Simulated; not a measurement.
# I6Dy2, PBE: a self-consistent calculation at fixed positions

Program: an electronic-structure code (development build), plane waves with its own PAW datasets. The cell is a known structure type with other elements put in, then strained and with its atoms displaced. It was generated, and needn't be a real material.

## Input

Lengths are in Å, energies in eV and positions fractional. Keys for the starting density, mixing and convergence are left out.

```yaml
crystal:
  lattice:
    - [7.538872, 0.106531, 0.429322]
    - [-3.677178, 6.344412, -0.032989]
    - [-3.339549, 2.27432, 6.862438]
  atoms:
    - { symbol: I, position: [0.058648, 0.573466, 0.236779] }
    - { symbol: I, position: [0.410939, 0.234568, 0.253983] }
    - { symbol: I, position: [0.766227, 0.932373, 0.256991] }
    - { symbol: I, position: [0.927599, 0.405188, 0.765793] }
    - { symbol: I, position: [0.571402, 0.766893, 0.753255] }
    - { symbol: I, position: [0.249421, 0.073782, 0.751184] }
    - { symbol: Dy, position: [0.176589, 0.831531, 0.510318] }
    - { symbol: Dy, position: [0.827424, 0.169185, 0.502204] }
kpoints:
  mp_grid: { grid: [3, 3, 3], shift: [0.0, 0.5, 0.5] }
magnetization:
  spin_polarized: false
scf:
  occupations: { method: gaussian, width: 0.1686 }
  lower_state_search: "off"
hamiltonian:
  pseudopotentials: { kind: paw }
  xc: pbe
basis:
  ecutwfc: 420
```

## Result

- Free energy: -66290.4416 eV per cell, -8286.3052 eV per atom (its zero depends on the PAW datasets)
- Energy extrapolated to zero smearing: -66289.9452 eV per cell
- Valence electrons: 142
- k-points at the start of the run: 14
- Spin: not polarised

Electrons near each atom are the smooth valence density's integral over a sphere (radii in Å: I 1.40, Dy 1.40). The spheres may overlap, only waves up to 11 Å⁻¹ are summed, and the values aren't ionic charges.

| Atom | Electrons |
|---|---|
| I 1 | 15.13 |
| I 2 | 15.13 |
| I 3 | 15.10 |
| I 4 | 15.13 |
| I 5 | 15.14 |
| I 6 | 15.10 |
| Dy 7 | 17.86 |
| Dy 8 | 17.86 |

Long-wave Fourier components of the smooth valence density, as its integral over the cell times exp(-iG·r), in electrons:

| h k l | d, Å | Re | Im |
|---|---|---|---|
| 0 0 1 | 6.975 | -33.5 | 1.38 |
| 1 0 0 | 6.475 | 18.8 | -0.56 |
| 0 1 0 | 6.021 | 21.0 | -2.27 |
| 1 -1 -1 | 6.007 | 19.9 | 2.86 |
| 1 -1 0 | 5.637 | -22.3 | 1.14 |
| 0 1 1 | 5.588 | -21.8 | 1.69 |
| 1 0 -1 | 5.255 | -16.8 | 2.00 |
| 1 0 1 | 4.360 | -8.16 | -1.95 |
| 0 1 -1 | 3.945 | -14.5 | -1.19 |
| 1 -1 -2 | 3.921 | -11.0 | -2.50 |
| 2 -1 -1 | 3.750 | -6.77 | -1.15 |
| 1 1 0 | 3.742 | -7.91 | -2.10 |
| 1 -2 -1 | 3.666 | -5.07 | 1.12 |
| 1 -1 1 | 3.619 | 10.3 | -2.61 |

This state isn't known to be the ground state.
